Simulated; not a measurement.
# SrAg2PS4, a composed functional: a self-consistent calculation at fixed positions

Program: an electronic-structure code (development build), plane waves with its own PAW datasets. The cell is a known structure type with other elements put in, at an estimated volume. It was generated, and needn't be a real material.

## Input

Lengths are in Å, energies in eV and positions fractional. Keys for the starting density, mixing and convergence are left out.

```yaml
crystal:
  lattice:
    - [-3.262792, 3.262792, 4.009978]
    - [3.262792, -3.262792, 4.009978]
    - [3.262792, 3.262792, -4.009978]
  atoms:
    - { symbol: Sr, position: [0.5, 0.5, 0.0] }
    - { symbol: Ag, position: [0.75, 0.25, 0.5] }
    - { symbol: Ag, position: [0.25, 0.75, 0.5] }
    - { symbol: P, position: [0.0, 0.0, 0.0] }
    - { symbol: S, position: [0.32111, 0.32111, 0.36262] }
    - { symbol: S, position: [0.67889, 0.04151, 0.0] }
    - { symbol: S, position: [0.95849, 0.95849, 0.63738] }
    - { symbol: S, position: [0.04151, 0.67889, 0.0] }
kpoints:
  mp_grid: { grid: [4, 4, 4], shift: [0.0, 0.0, 0.0] }
magnetization:
  spin_polarized: false
scf:
  occupations: { method: methfessel_paxton, width: 0.0369 }
  lower_state_search: "off"
hamiltonian:
  pseudopotentials: { kind: paw }
  xc:
    exchange: { pbe: { weight: 1.0, kappa: 0.867, mu: 0.1609 } }
    correlation: lyp
total_charge: -2
basis:
  ecutwfc: 420
```

## Result

- Free energy: -22885.1552 eV per cell, -2860.6444 eV per atom (its zero depends on the PAW datasets)
- Energy extrapolated to zero smearing: -22885.1551 eV per cell
- Valence electrons: 79
- k-points at the start of the run: 13
- Spin: not polarised

Electrons near each atom are the smooth valence density's integral over a sphere (radii in Å: Sr 1.40, Ag 1.40, P 1.39, S 1.32). The spheres may overlap, only waves up to 11 Å⁻¹ are summed, and the values aren't ionic charges.

| Atom | Electrons |
|---|---|
| Sr 1 | 8.11 |
| Ag 2 | 18.22 |
| Ag 3 | 18.22 |
| P 4 | 5.99 |
| S 5 | 5.69 |
| S 6 | 5.69 |
| S 7 | 5.69 |
| S 8 | 5.69 |

Long-wave Fourier components of the smooth valence density, as its integral over the cell times exp(-iG·r), in electrons:

| h k l | d, Å | Re | Im |
|---|---|---|---|
| 1 0 -1 | 5.062 | 1.09 | 0.00 |
| 0 1 0 | 5.062 | 1.09 | 0.00 |
| 0 1 -1 | 5.062 | 1.09 | 0.00 |
| 1 0 0 | 5.062 | 1.09 | 0.00 |
| 1 -1 0 | 4.614 | -18.8 | 0.00 |
| 0 0 1 | 4.614 | -18.8 | 0.00 |
| 1 1 -1 | 4.010 | -23.8 | 0.00 |
| 1 -1 1 | 3.263 | 26.0 | 0.00 |
| 1 -1 -1 | 3.263 | 26.0 | 0.00 |
| 0 2 -1 | 3.027 | 31.4 | -8.72 |
| 1 1 0 | 3.027 | 31.4 | 8.72 |
| 1 1 -2 | 3.027 | 31.4 | 8.72 |
| 2 0 -1 | 3.027 | 31.4 | -8.72 |
| 0 1 1 | 2.742 | -4.28 | 4.80 |

This state isn't known to be the ground state.
